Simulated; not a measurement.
# Cl6Bi2, Hartree-Fock: a self-consistent calculation at fixed positions

Program: an electronic-structure code (development build), plane waves with its own PAW datasets. The cell is a known structure type with other elements put in, at an estimated volume. It was generated, and needn't be a real material.

## Input

Lengths are in Å, energies in eV and positions fractional. Keys for the starting density, mixing and convergence are left out.

```yaml
crystal:
  lattice:
    - [3.502181, 6.052604, 0.0]
    - [3.502181, -6.052604, 0.0]
    - [2.337084, 0.0, -6.191455]
  atoms:
    - { symbol: Cl, position: [0.224, 0.224, 0.798] }
    - { symbol: Cl, position: [0.776, 0.776, 0.202] }
    - { symbol: Cl, position: [0.962, 0.6, 0.736] }
    - { symbol: Cl, position: [0.4, 0.038, 0.264] }
    - { symbol: Cl, position: [0.038, 0.4, 0.264] }
    - { symbol: Cl, position: [0.6, 0.962, 0.736] }
    - { symbol: Bi, position: [0.175, 0.825, 0.0] }
    - { symbol: Bi, position: [0.825, 0.175, 0.0] }
kpoints:
  mp_grid: { grid: [2, 2, 2], shift: [0, 0, 0] }
magnetization:
  spin_polarized: false
scf:
  occupations: { method: gaussian, width: 0.031 }
hamiltonian:
  pseudopotentials: { kind: paw }
  xc: hf
basis:
  ecutwfc: 420
```

## Result

The hybrid ran on the mesh above. Its free energy and density were then corrected to a 3×3×3 mesh, by adding the change that a PBE run showed between the two meshes.

- Free energy: -30916.8860 eV per cell, -3864.6108 eV per atom (its zero depends on the PAW datasets)
- Valence electrons: 72
- k-points at the start of the run: 6
- Spin: not polarised

Electrons near each atom are the smooth valence density's integral over a sphere (radii in Å: Cl 1.28, Bi 1.40). The spheres may overlap, only waves up to 11 Å⁻¹ are summed, and the values aren't ionic charges.

| Atom | Electrons |
|---|---|
| Cl 1 | 6.27 |
| Cl 2 | 6.27 |
| Cl 3 | 6.26 |
| Cl 4 | 6.26 |
| Cl 5 | 6.26 |
| Cl 6 | 6.26 |
| Bi 7 | 12.36 |
| Bi 8 | 12.36 |

Long-wave Fourier components of the smooth valence density, as the integral over the cell of the density times exp(-iG·r), in electrons:

| h k l | d, Å | Re | Im |
|---|---|---|---|
| 0 0 1 | 6.191 | 25.7 | 0.00 |
| 1 -1 0 | 6.053 | -17.6 | 0.00 |
| 0 1 0 | 5.763 | 14.5 | 0.00 |
| 1 0 0 | 5.763 | 14.5 | 0.00 |
| 0 1 1 | 5.077 | 11.8 | 0.00 |
| 1 0 1 | 5.077 | 11.8 | 0.00 |
| 1 -1 1 | 4.328 | -7.91 | 0.00 |
| 1 -1 -1 | 4.328 | -7.91 | 0.00 |
| 0 1 -1 | 3.686 | 7.75 | 0.00 |
| 1 0 -1 | 3.686 | 7.75 | 0.00 |
| 1 1 1 | 3.442 | 12.7 | 0.00 |
| 1 -2 0 | 3.436 | -19.0 | 0.00 |
| 2 -1 0 | 3.436 | -19.0 | 0.00 |
| 1 1 0 | 3.276 | -5.27 | 0.00 |

This state isn't known to be the ground state.
